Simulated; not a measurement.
# S4InRe, a composed functional: a self-consistent calculation at fixed positions

Program: an electronic-structure code (development build), plane waves with its own PAW datasets. The cell is a known structure type with other elements put in, at an estimated volume. It was generated, and needn't be a real material.

## Input

Lengths are in Å, energies in eV and positions fractional. Keys for the starting density, mixing and convergence are left out.

```yaml
crystal:
  lattice:
    - [0.0, 5.590685, 0.0]
    - [5.590685, 0.0, 0.0]
    - [2.795343, 2.795343, -4.502973]
  atoms:
    - { symbol: S, position: [0.3691, 0.4359, 0.7396] }
    - { symbol: S, position: [0.5641, 0.1087, 0.2604] }
    - { symbol: S, position: [0.8913, 0.8245, 0.7396] }
    - { symbol: S, position: [0.1755, 0.6309, 0.2604] }
    - { symbol: In, position: [0.0, 0.0, 0.0] }
    - { symbol: Re, position: [0.25, 0.75, 0.5] }
kpoints:
  mp_grid: { grid: [2, 2, 2], shift: [0, 0, 0] }
magnetization:
  spin_polarized: false
scf:
  occupations: { method: fermi_dirac, width: 0.0209 }
hamiltonian:
  pseudopotentials: { kind: paw }
  xc: { exchange: pbesol, correlation: pbesol, exx: { coeff: 0.165 } }
basis:
  ecutwfc: 420
```

## Result

The hybrid ran on the mesh above. Its free energy and density were then corrected to a 4×4×4 mesh, by adding the change that a PBEsol run showed between the two meshes.

- Free energy: -19855.2105 eV per cell, -3309.2017 eV per atom (its zero depends on the PAW datasets)
- Valence electrons: 52
- k-points at the start of the run: 4
- Spin: not polarised

Electrons near each atom are the smooth valence density's integral over a sphere (radii in Å: S 1.32, In 1.40, Re 1.40). The spheres may overlap, only waves up to 11 Å⁻¹ are summed, and the values aren't ionic charges.

| Atom | Electrons |
|---|---|
| S 1 | 5.70 |
| S 2 | 5.70 |
| S 3 | 5.70 |
| S 4 | 5.70 |
| In 5 | 11.61 |
| Re 6 | 15.04 |

Long-wave Fourier components of the smooth valence density, as its integral over the cell times exp(-iG·r), in electrons:

| h k l | d, Å | Re | Im |
|---|---|---|---|
| 1 0 1 | 4.750 | 8.40 | 14.1 |
| 0 1 0 | 4.750 | 8.40 | 14.1 |
| 0 1 1 | 4.750 | 8.40 | -14.1 |
| 1 0 0 | 4.750 | 8.40 | -14.1 |
| 0 0 1 | 4.503 | -2.52 | 0.00 |
| 1 1 1 | 3.953 | -1.57 | 0.00 |
| 1 -1 0 | 3.953 | -1.57 | 0.00 |
| 1 1 2 | 2.971 | 15.7 | -9.64 |
| 1 -1 1 | 2.971 | 15.7 | 9.64 |
| 1 1 0 | 2.971 | 15.7 | 9.64 |
| 1 -1 -1 | 2.971 | 15.7 | -9.64 |
| 0 2 1 | 2.795 | 6.72 | 0.00 |
| 2 0 1 | 2.795 | 6.72 | 0.00 |
| 0 1 2 | 2.645 | 7.54 | 6.03 |

This state isn't known to be the ground state.
